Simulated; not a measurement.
# TaCu3N2Sc2O4, PBE: a self-consistent calculation at fixed positions

Program: an electronic-structure code (development build), plane waves with its own PAW datasets. The cell is a stack of two films. It was generated, and needn't be a real material.

## Input

Lengths are in Å, energies in eV and positions fractional. Keys for the starting density, mixing and convergence are left out.

```yaml
crystal:
  lattice:
    - [3.224017, -0.03171, -0.00714]
    - [-1.63947, 2.846248, 0.020088]
    - [-0.04101, 0.109557, 18.727817]
  atoms:
    - { symbol: Ta, position: [0.597537, 0.594294, 0.203469] }
    - { symbol: Cu, position: [0.271937, 0.914624, 0.051353] }
    - { symbol: "N", position: [0.240011, 0.904461, 0.163645] }
    - { symbol: "N", position: [0.939193, 0.276714, 0.249435] }
    - { symbol: Cu, position: [0.658807, 0.024657, 0.934538] }
    - { symbol: Cu, position: [0.016102, 0.687034, 0.612774] }
    - { symbol: Sc, position: [0.362556, 0.350868, 0.767656] }
    - { symbol: Sc, position: [0.336593, 0.351365, 0.445851] }
    - { symbol: O, position: [0.677879, 0.045063, 0.827188] }
    - { symbol: O, position: [0.006593, 0.681617, 0.510119] }
    - { symbol: O, position: [0.638678, 0.991697, 0.391325] }
    - { symbol: O, position: [0.041746, 0.698348, 0.715476] }
  symmetry: { detect: false, time_reversal: true }
kpoints:
  mp_grid: { grid: [6, 6, 1], shift: [0.0, 0.5, 0.0] }
magnetization:
  spin_polarized: true
scf:
  occupations: { method: fermi_dirac }
  lower_state_search: "off"
hamiltonian:
  pseudopotentials: { kind: paw }
  xc: pbe
basis:
  ecutwfc: 420
```

## Result

- Free energy: -37123.6757 eV per cell, -3093.6396 eV per atom (its zero depends on the PAW datasets)
- Energy extrapolated to zero smearing: -37123.5766 eV per cell
- Valence electrons: 126
- k-points at the start of the run: 18
- Spin: collinear, with every site's spin moment under 0.01 μB

Electrons near each atom are the smooth valence density's integral over a sphere (radii in Å: Ta 1.40, Cu 1.40, N 1.02, Sc 1.40, O 0.95). The spheres may overlap, only waves up to 11 Å⁻¹ are summed, and the values aren't ionic charges.

| Atom | Electrons |
|---|---|
| Ta 1 | 11.89 |
| Cu 2 | 18.21 |
| N 3 | 5.14 |
| N 4 | 4.93 |
| Cu 5 | 18.22 |
| Cu 6 | 18.57 |
| Sc 7 | 9.92 |
| Sc 8 | 9.83 |
| O 9 | 5.69 |
| O 10 | 5.66 |
| O 11 | 5.60 |
| O 12 | 5.74 |

Long-wave Fourier components of the smooth valence density, as its integral over the cell times exp(-iG·r), in electrons:

| h k l | d, Å | Re | Im |
|---|---|---|---|
| 0 0 1 | 18.727 | 8.99 | 7.26 |
| 0 0 2 | 9.363 | 9.38 | -10.5 |
| 0 0 3 | 6.242 | -0.74 | 2.44 |
| 0 0 4 | 4.682 | 4.10 | 12.2 |
| 0 0 5 | 3.745 | 20.1 | -8.65 |
| 0 0 6 | 3.121 | -25.1 | 3.26 |
| 0 1 0 | 2.830 | 16.1 | 17.5 |
| 1 -1 0 | 2.825 | -20.4 | -13.7 |
| 0 1 1 | 2.803 | 28.3 | -6.35 |
| 1 -1 -1 | 2.797 | -17.0 | 17.2 |
| 0 1 -1 | 2.793 | 35.4 | -2.98 |
| 1 -1 1 | 2.789 | -8.47 | 2.59 |
| 1 0 0 | 2.778 | -0.32 | -5.84 |
| 1 0 1 | 2.749 | -25.9 | 11.5 |

This state isn't known to be the ground state.
